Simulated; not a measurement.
# K2H8Al2, a composed functional: a self-consistent calculation at fixed positions

Program: an electronic-structure code (development build), plane waves with its own PAW datasets. The cell is strained, with displaced atoms. It was generated, and needn't be a real material.

## Input

Lengths are in Å, energies in eV and positions fractional. Keys for the starting density, mixing and convergence are left out.

```yaml
crystal:
  lattice:
    - [0.020781, 5.337682, -0.036899]
    - [5.227746, 0.020781, 0.064214]
    - [2.549566, 2.722155, -6.083396]
  atoms:
    - { symbol: K, position: [0.40054, 0.147107, 0.747253] }
    - { symbol: K, position: [0.616981, 0.877908, 0.244969] }
    - { symbol: H, position: [0.917668, 0.792036, 0.922123] }
    - { symbol: H, position: [0.296184, 0.200276, 0.409999] }
    - { symbol: H, position: [0.687081, 0.293329, 0.902218] }
    - { symbol: H, position: [0.79845, 0.396923, 0.417706] }
    - { symbol: H, position: [0.120895, 0.206582, 0.066745] }
    - { symbol: H, position: [0.694028, 0.80124, 0.584073] }
    - { symbol: H, position: [0.327422, 0.705921, 0.069079] }
    - { symbol: H, position: [0.215023, 0.600559, 0.582113] }
    - { symbol: Al, position: [0.879561, 0.614775, 0.741332] }
    - { symbol: Al, position: [0.108934, 0.35058, 0.262498] }
kpoints:
  mp_grid: { grid: [4, 4, 3], shift: [0.5, 0.0, 0.0] }
magnetization:
  spin_polarized: false
scf:
  occupations: { method: gaussian, width: 0.0121 }
  lower_state_search: "off"
hamiltonian:
  pseudopotentials: { kind: paw }
  xc: { exchange: r2scan, correlation: pbe }
basis:
  ecutwfc: 500
```

## Result

- Free energy: -4296.3371 eV per cell, -358.0281 eV per atom (its zero depends on the PAW datasets)
- Energy extrapolated to zero smearing: -4296.3371 eV per cell
- Valence electrons: 32
- k-points at the start of the run: 24
- Spin: not polarised

Electrons near each atom are the smooth valence density's integral over a sphere (radii in Å: K 1.40, H 0.66, Al 1.40). The spheres may overlap, only waves up to 11 Å⁻¹ are summed, and the values aren't ionic charges.

| Atom | Electrons |
|---|---|
| K 1 | 7.88 |
| K 2 | 7.86 |
| H 3 | 0.63 |
| H 4 | 0.67 |
| H 5 | 0.68 |
| H 6 | 0.69 |
| H 7 | 0.66 |
| H 8 | 0.65 |
| H 9 | 0.63 |
| H 10 | 0.68 |
| Al 11 | 2.04 |
| Al 12 | 2.08 |

Long-wave Fourier components of the smooth valence density, as its integral over the cell times exp(-iG·r), in electrons:

| h k l | d, Å | Re | Im |
|---|---|---|---|
| 0 0 1 | 6.095 | 0.00 | 0.20 |
| 1 0 1 | 4.915 | 5.79 | -0.49 |
| 1 0 0 | 4.864 | -7.83 | 0.43 |
| 0 1 0 | 4.847 | 6.12 | -0.89 |
| 0 1 1 | 4.761 | 7.68 | -0.69 |
| 1 1 1 | 3.749 | -1.90 | 0.51 |
| 1 -1 0 | 3.719 | -0.51 | 0.01 |
| 1 0 2 | 3.255 | 6.13 | -0.15 |
| 0 1 -1 | 3.247 | -5.20 | 1.03 |
| 1 -1 1 | 3.214 | 11.9 | 0.13 |
| 1 0 -1 | 3.211 | -4.25 | 0.38 |
| 1 1 0 | 3.205 | -11.5 | 1.21 |
| 1 1 2 | 3.183 | 11.4 | -0.72 |
| 0 1 2 | 3.170 | -4.21 | 0.45 |

This state isn't known to be the ground state.
